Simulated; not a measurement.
# F6NaBiCs2, RPBE: a self-consistent calculation at fixed positions

Program: an electronic-structure code (development build), plane waves with its own PAW datasets. The cell is a known structure type with other elements put in, at an estimated volume, with no exact symmetry. It was generated, and needn't be a real material.

## Input

Lengths are in Å, energies in eV and positions fractional. Keys for the starting density, mixing and convergence are left out.

```yaml
crystal:
  lattice:
    - [-0.03478586, 4.5809616, 4.67247339]
    - [4.6699372, -0.09056688, 4.72825441]
    - [4.58719802, 4.55400444, -0.0078287]
  atoms:
    - { symbol: F, position: [0.767956, 0.225562, 0.249637] }
    - { symbol: F, position: [0.235758, 0.747065, 0.249435] }
    - { symbol: F, position: [0.24516, 0.756236, 0.758077] }
    - { symbol: F, position: [0.757366, 0.236132, 0.749999] }
    - { symbol: F, position: [0.223692, 0.250904, 0.768346] }
    - { symbol: F, position: [0.765311, 0.770335, 0.225173] }
    - { symbol: Na, position: [0.501693, 0.500186, 0.501502] }
    - { symbol: Bi, position: [0.006161, 0.001781, 0.995082] }
    - { symbol: Cs, position: [0.249218, 0.250458, 0.256998] }
    - { symbol: Cs, position: [0.751026, 0.753812, 0.749895] }
kpoints:
  mp_grid: { grid: [4, 4, 4], shift: [0.5, 0.0, 0.0] }
magnetization:
  spin_polarized: false
scf:
  occupations: { method: fermi_dirac }
  lower_state_search: "off"
hamiltonian:
  pseudopotentials: { kind: paw }
  xc: rpbe
basis:
  ecutwfc: 420
```

## Result

- Free energy: -30134.3248 eV per cell, -3013.4325 eV per atom (its zero depends on the PAW datasets)
- Energy extrapolated to zero smearing: -30134.3248 eV per cell
- Valence electrons: 84
- k-points at the start of the run: 32
- Spin: not polarised

Electrons near each atom are the smooth valence density's integral over a sphere (radii in Å: F 0.96, Na 1.40, Bi 1.40, Cs 1.40). The spheres may overlap, only waves up to 11 Å⁻¹ are summed, and the values aren't ionic charges.

| Atom | Electrons |
|---|---|
| F 1 | 6.71 |
| F 2 | 6.70 |
| F 3 | 6.71 |
| F 4 | 6.70 |
| F 5 | 6.71 |
| F 6 | 6.71 |
| Na 7 | 8.25 |
| Bi 8 | 12.71 |
| Cs 9 | 6.71 |
| Cs 10 | 6.71 |

Long-wave Fourier components of the smooth valence density, as its integral over the cell times exp(-iG·r), in electrons:

| h k l | d, Å | Re | Im |
|---|---|---|---|
| 0 1 0 | 5.462 | 6.47 | -0.08 |
| 1 0 0 | 5.377 | 7.39 | -0.32 |
| 0 0 1 | 5.334 | 5.60 | 0.48 |
| 1 1 1 | 5.321 | 5.67 | -0.01 |
| 1 1 0 | 4.704 | 20.7 | 1.11 |
| 0 1 1 | 4.645 | 20.5 | 0.20 |
| 1 0 1 | 4.611 | 20.5 | -0.43 |
| 1 2 1 | 3.322 | 11.3 | 1.08 |
| 0 1 -1 | 3.315 | 11.3 | 1.10 |
| 1 -1 0 | 3.315 | 11.3 | 2.47 |
| 1 0 -1 | 3.289 | 11.4 | -0.19 |
| 2 1 1 | 3.271 | 11.2 | -2.93 |
| 1 1 2 | 3.232 | 10.7 | -0.93 |
| 1 2 0 | 2.853 | -0.59 | -0.01 |

This state isn't known to be the ground state.
